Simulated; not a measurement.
# Mo4Li4S8, r2SCAN: a self-consistent calculation at fixed positions

Program: an electronic-structure code (development build), plane waves with its own PAW datasets. The cell is strained, with displaced atoms. It was generated, and needn't be a real material.

## Input

Lengths are in Å, energies in eV and positions fractional. Keys for the starting density, mixing and convergence are left out.

```yaml
crystal:
  lattice:
    - [3.744678, 5.307504, 0.126193]
    - [-3.263948, 5.363184, 0.100971]
    - [0.122844, 0.35344, 6.591222]
  atoms:
    - { symbol: Mo, position: [0.522054, 0.234323, 0.5204] }
    - { symbol: Mo, position: [0.503458, 0.771185, 0.479614] }
    - { symbol: Li, position: [0.055923, 0.713056, 0.001659] }
    - { symbol: Li, position: [0.948159, 0.277697, 0.971452] }
    - { symbol: Mo, position: [0.940129, 0.7873, 0.492736] }
    - { symbol: Mo, position: [0.096627, 0.204399, 0.496049] }
    - { symbol: S, position: [0.089433, 0.437203, 0.781842] }
    - { symbol: S, position: [0.893922, 0.575648, 0.231309] }
    - { symbol: S, position: [0.672405, 0.903933, 0.766331] }
    - { symbol: S, position: [0.348548, 0.093503, 0.2245] }
    - { symbol: S, position: [0.13149, 0.881009, 0.760013] }
    - { symbol: S, position: [0.870037, 0.09052, 0.249809] }
    - { symbol: S, position: [0.722567, 0.378229, 0.739948] }
    - { symbol: S, position: [0.287636, 0.629067, 0.260541] }
    - { symbol: Li, position: [0.542507, 0.194934, 0.003197] }
    - { symbol: Li, position: [0.500637, 0.775731, 0.013561] }
kpoints:
  mp_grid: { grid: [3, 3, 3], shift: [0.5, 0.5, 0.0] }
magnetization:
  spin_polarized: false
scf:
  occupations: { method: fermi_dirac, width: 0.101 }
  lower_state_search: "off"
hamiltonian:
  pseudopotentials: { kind: paw }
  xc: r2scan
basis:
  ecutwfc: 500
```

## Result

- Free energy: -27947.1972 eV per cell, -1746.6998 eV per atom (its zero depends on the PAW datasets)
- Energy extrapolated to zero smearing: -27947.1458 eV per cell
- Valence electrons: 116
- k-points at the start of the run: 14
- Spin: not polarised

Electrons near each atom are the smooth valence density's integral over a sphere (radii in Å: Mo 1.40, Li 1.40, S 1.32). The spheres may overlap, only waves up to 11 Å⁻¹ are summed, and the values aren't ionic charges.

| Atom | Electrons |
|---|---|
| Mo 1 | 12.45 |
| Mo 2 | 12.44 |
| Li 3 | 3.87 |
| Li 4 | 3.85 |
| Mo 5 | 12.87 |
| Mo 6 | 12.68 |
| S 7 | 5.53 |
| S 8 | 5.51 |
| S 9 | 5.60 |
| S 10 | 5.64 |
| S 11 | 5.49 |
| S 12 | 5.51 |
| S 13 | 5.49 |
| S 14 | 5.48 |
| Li 15 | 3.16 |
| Li 16 | 3.04 |

Long-wave Fourier components of the smooth valence density, as the integral over the cell of the density times exp(-iG·r), in electrons:

| h k l | d, Å | Re | Im |
|---|---|---|---|
| 0 0 1 | 6.582 | -35.4 | -0.70 |
| 1 0 0 | 5.949 | 4.53 | 0.84 |
| 0 1 0 | 5.757 | 9.03 | 1.46 |
| 1 1 0 | 5.323 | -7.15 | 1.37 |
| 1 0 1 | 4.546 | -1.52 | 1.37 |
| 0 1 1 | 4.388 | -4.20 | -1.08 |
| 1 1 1 | 4.299 | 2.46 | 0.10 |
| 1 0 -1 | 4.291 | 7.35 | -0.37 |
| 0 1 -1 | 4.281 | -10.4 | 0.94 |
| 1 1 -1 | 3.995 | 4.42 | -0.95 |
| 1 -1 0 | 3.501 | -0.78 | -1.46 |
| 0 0 2 | 3.291 | 16.7 | 2.06 |
| 2 1 0 | 3.212 | -6.80 | 1.95 |
| 1 2 0 | 3.121 | -1.43 | 0.64 |

This state isn't known to be the ground state.
